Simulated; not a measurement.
# Sn2Ru2YbCsHgF3, a composed functional: a self-consistent calculation at fixed positions

Program: an electronic-structure code (development build), plane waves with its own PAW datasets. The cell is a stack of two films. It was generated, and needn't be a real material.

## Input

Lengths are in Å, energies in eV and positions fractional. Keys for the starting density, mixing and convergence are left out.

```yaml
crystal:
  lattice:
    - [4.34262, -0.0015, -0.000584]
    - [0.0015, -4.343196, 0.001273]
    - [-0.001355, -0.002954, 10.079909]
  atoms:
    - { symbol: Sn, position: [0.868454, 0.665838, 0.181942] }
    - { symbol: Sn, position: [0.395331, 0.132842, 0.417163] }
    - { symbol: Ru, position: [0.875397, 0.111145, 0.305477] }
    - { symbol: Ru, position: [0.379377, 0.666324, 0.310348] }
    - { symbol: Yb, position: [0.37294, 0.183154, 0.05362] }
    - { symbol: Cs, position: [0.814852, 0.133382, 0.640787] }
    - { symbol: Hg, position: [0.321247, 0.617772, 0.858052] }
    - { symbol: F, position: [0.313097, 0.659558, 0.641733] }
    - { symbol: F, position: [0.298265, 0.100121, 0.864346] }
    - { symbol: F, position: [0.812601, 0.598883, 0.850082] }
kpoints:
  mp_grid: { grid: [4, 4, 2], shift: [0.0, 0.0, 0.0] }
magnetization:
  spin_polarized: false
scf:
  occupations: { method: fermi_dirac }
  lower_state_search: "off"
hamiltonian:
  pseudopotentials: { kind: paw }
  xc: { exchange: { rpbe: 0.23, pbe: 0.77 }, correlation: pbe }
basis:
  ecutwfc: 420
```

## Result

- Free energy: -59523.8445 eV per cell, -5952.3844 eV per atom (its zero depends on the PAW datasets)
- Energy extrapolated to zero smearing: -59523.7208 eV per cell
- Valence electrons: 134
- k-points at the start of the run: 20
- Spin: not polarised

Electrons near each atom are the smooth valence density's integral over a sphere (radii in Å: Sn 1.40, Ru 1.40, Yb 1.40, Cs 1.40, Hg 1.40, F 0.96). The spheres may overlap, only waves up to 11 Å⁻¹ are summed, and the values aren't ionic charges.

| Atom | Electrons |
|---|---|
| Sn 1 | 12.79 |
| Sn 2 | 12.93 |
| Ru 3 | 15.55 |
| Ru 4 | 15.49 |
| Yb 5 | 22.27 |
| Cs 6 | 6.77 |
| Hg 7 | 18.83 |
| F 8 | 6.68 |
| F 9 | 6.82 |
| F 10 | 6.70 |

Long-wave Fourier components of the smooth valence density, as its integral over the cell times exp(-iG·r), in electrons:

| h k l | d, Å | Re | Im |
|---|---|---|---|
| 0 0 1 | 10.080 | 15.9 | -17.7 |
| 0 0 2 | 5.040 | -14.5 | 22.8 |
| 0 1 0 | 4.343 | 1.23 | -1.51 |
| 1 0 0 | 4.343 | -21.6 | -27.8 |
| 0 1 1 | 3.990 | -16.8 | -15.9 |
| 1 0 -1 | 3.989 | -17.0 | -9.79 |
| 1 0 1 | 3.988 | 4.88 | -15.2 |
| 0 1 -1 | 3.988 | 0.39 | 11.1 |
| 0 0 3 | 3.360 | 5.50 | 4.07 |
| 0 1 2 | 3.291 | 5.05 | -28.1 |
| 1 0 -2 | 3.290 | -28.2 | -7.23 |
| 1 0 2 | 3.289 | -3.95 | -23.0 |
| 0 1 -2 | 3.289 | 18.9 | -21.6 |
| 1 1 0 | 3.072 | -1.43 | 7.60 |

This state isn't known to be the ground state.
